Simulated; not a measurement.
# La4FeF7, r2SCAN: a self-consistent calculation at fixed positions

Program: an electronic-structure code (development build), plane waves with its own PAW datasets. The cell is a known structure type with other elements put in, at an estimated volume. It was generated, and needn't be a real material.

## Input

Lengths are in Å, energies in eV and positions fractional. Keys for the starting density, mixing and convergence are left out.

```yaml
crystal:
  lattice:
    - [0.0, 4.17347046, 0.0]
    - [6.98083573, -2.08673523, 0.0]
    - [-0.24929665, 2.08673523, -7.11342384]
  atoms:
    - { symbol: La, position: [0.747, 0.34, 0.846] }
    - { symbol: La, position: [0.253, 0.66, 0.154] }
    - { symbol: La, position: [0.5839, 0.7789, 0.6111] }
    - { symbol: La, position: [0.4161, 0.2211, 0.3889] }
    - { symbol: Fe, position: [0.0, 0.0, 0.0] }
    - { symbol: F, position: [0.5, 0.0, 0.0] }
    - { symbol: F, position: [0.3673, 0.4245, 0.6899] }
    - { symbol: F, position: [0.6327, 0.5755, 0.3101] }
    - { symbol: F, position: [0.0875, 0.2876, 0.1126] }
    - { symbol: F, position: [0.9125, 0.7124, 0.8874] }
    - { symbol: F, position: [0.7961, 0.146, 0.5538] }
    - { symbol: F, position: [0.2039, 0.854, 0.4462] }
kpoints:
  mp_grid: { grid: [5, 3, 3], shift: [0.0, 0.5, 0.5] }
magnetization:
  spin_polarized: false
scf:
  occupations: { method: fermi_dirac, width: 0.0285 }
  lower_state_search: "off"
hamiltonian:
  pseudopotentials: { kind: paw }
  xc: r2scan
basis:
  ecutwfc: 500
```

## Result

- Free energy: -35225.2472 eV per cell, -2935.4373 eV per atom (its zero depends on the PAW datasets)
- Energy extrapolated to zero smearing: -35225.2350 eV per cell
- Valence electrons: 109
- k-points at the start of the run: 23
- Spin: not polarised

Electrons near each atom are the smooth valence density's integral over a sphere (radii in Å: La 1.40, Fe 1.40, F 0.96). The spheres may overlap, only waves up to 11 Å⁻¹ are summed, and the values aren't ionic charges.

| Atom | Electrons |
|---|---|
| La 1 | 8.23 |
| La 2 | 8.23 |
| La 3 | 8.15 |
| La 4 | 8.15 |
| Fe 5 | 15.48 |
| F 6 | 6.74 |
| F 7 | 6.78 |
| F 8 | 6.78 |
| F 9 | 6.71 |
| F 10 | 6.71 |
| F 11 | 6.77 |
| F 12 | 6.77 |

Long-wave Fourier components of the smooth valence density, as its integral over the cell times exp(-iG·r), in electrons:

| h k l | d, Å | Re | Im |
|---|---|---|---|
| 0 0 1 | 7.113 | 10.7 | 0.00 |
| 0 1 0 | 6.977 | 8.52 | 0.00 |
| 0 1 -1 | 5.070 | 6.89 | 0.00 |
| 0 1 1 | 4.896 | 10.6 | 0.00 |
| 1 0 0 | 3.859 | 2.84 | 0.00 |
| 1 -1 1 | 3.859 | 2.84 | 0.00 |
| 1 0 1 | 3.839 | 9.29 | 0.00 |
| 1 -1 0 | 3.839 | 9.29 | 0.00 |
| 0 0 2 | 3.557 | 18.6 | 0.00 |
| 0 2 0 | 3.488 | -1.71 | 0.00 |
| 0 1 -2 | 3.215 | 35.5 | 0.00 |
| 0 2 -1 | 3.176 | 24.0 | 0.00 |
| 0 1 2 | 3.125 | 26.4 | 0.00 |
| 0 2 1 | 3.090 | 4.46 | 0.00 |

This state isn't known to be the ground state.
